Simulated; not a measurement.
# H4Cl4O6Mo2, PBE: a self-consistent calculation at fixed positions

Program: an electronic-structure code (development build), plane waves with its own PAW datasets. The cell is strained, with displaced atoms. It was generated, and needn't be a real material.

## Input

Lengths are in Å, energies in eV and positions fractional. Keys for the starting density, mixing and convergence are left out.

```yaml
crystal:
  lattice:
    - [8.941663, -0.001425, -0.014807]
    - [-0.0006, 3.807512, -0.038438]
    - [-0.01109, -0.068309, 6.760454]
  atoms:
    - { symbol: H, position: [0.117748, 0.200944, 0.053695] }
    - { symbol: H, position: [0.38674, 0.781562, 0.54152] }
    - { symbol: H, position: [0.883564, 0.224847, 0.038315] }
    - { symbol: H, position: [0.619134, 0.78013, 0.542423] }
    - { symbol: Cl, position: [0.245673, 0.22247, 0.21034] }
    - { symbol: Cl, position: [0.247304, 0.757483, 0.693491] }
    - { symbol: Cl, position: [0.749718, 0.239319, 0.195236] }
    - { symbol: Cl, position: [0.742811, 0.757343, 0.696401] }
    - { symbol: O, position: [0.004562, 0.7379, 0.222086] }
    - { symbol: O, position: [0.495912, 0.264418, 0.710872] }
    - { symbol: O, position: [0.001954, 0.269469, 0.48744] }
    - { symbol: O, position: [0.50289, 0.725736, 0.989396] }
    - { symbol: O, position: [0.997726, 0.247017, 0.91732] }
    - { symbol: O, position: [0.497375, 0.745967, 0.416575] }
    - { symbol: Mo, position: [0.995952, 0.326844, 0.245564] }
    - { symbol: Mo, position: [0.496503, 0.68315, 0.751266] }
kpoints:
  mp_grid: { grid: [2, 5, 3], shift: [0.0, 0.5, 0.5] }
magnetization:
  spin_polarized: false
scf:
  occupations: { method: fermi_dirac, width: 0.0686 }
  lower_state_search: "off"
hamiltonian:
  pseudopotentials: { kind: paw }
  xc: pbe
basis:
  ecutwfc: 420
```

## Result

- Free energy: -17692.6428 eV per cell, -1105.7902 eV per atom (its zero depends on the PAW datasets)
- Energy extrapolated to zero smearing: -17692.6428 eV per cell
- Valence electrons: 96
- k-points at the start of the run: 16
- Spin: not polarised

Electrons near each atom are the smooth valence density's integral over a sphere (radii in Å: H 0.66, Cl 1.28, O 0.95, Mo 1.40). The spheres may overlap, only waves up to 11 Å⁻¹ are summed, and the values aren't ionic charges.

| Atom | Electrons |
|---|---|
| H 1 | 0.70 |
| H 2 | 0.73 |
| H 3 | 0.74 |
| H 4 | 0.71 |
| Cl 5 | 6.33 |
| Cl 6 | 6.31 |
| Cl 7 | 6.34 |
| Cl 8 | 6.37 |
| O 9 | 6.00 |
| O 10 | 5.94 |
| O 11 | 5.75 |
| O 12 | 5.81 |
| O 13 | 5.54 |
| O 14 | 5.55 |
| Mo 15 | 15.03 |
| Mo 16 | 14.97 |

Long-wave Fourier components of the smooth valence density, as its integral over the cell times exp(-iG·r), in electrons:

| h k l | d, Å | Re | Im |
|---|---|---|---|
| 1 0 0 | 8.942 | -0.02 | -0.26 |
| 0 0 1 | 6.759 | -0.56 | -0.40 |
| 1 0 -1 | 5.401 | 3.43 | 29.9 |
| 1 0 1 | 5.383 | 3.79 | -28.0 |
| 2 0 0 | 4.471 | 32.1 | 0.00 |
| 0 1 0 | 3.807 | -8.28 | 0.30 |
| 2 0 -1 | 3.735 | 0.58 | 0.00 |
| 2 0 1 | 3.723 | 0.12 | -0.04 |
| 1 -1 0 | 3.503 | -0.46 | 26.9 |
| 1 1 0 | 3.502 | 0.46 | -27.9 |
| 0 0 2 | 3.380 | -22.0 | -5.44 |
| 0 1 -1 | 3.346 | 17.5 | -4.26 |
| 0 1 1 | 3.289 | -16.9 | -4.30 |
| 1 0 -2 | 3.165 | -0.60 | 0.48 |

This state isn't known to be the ground state.
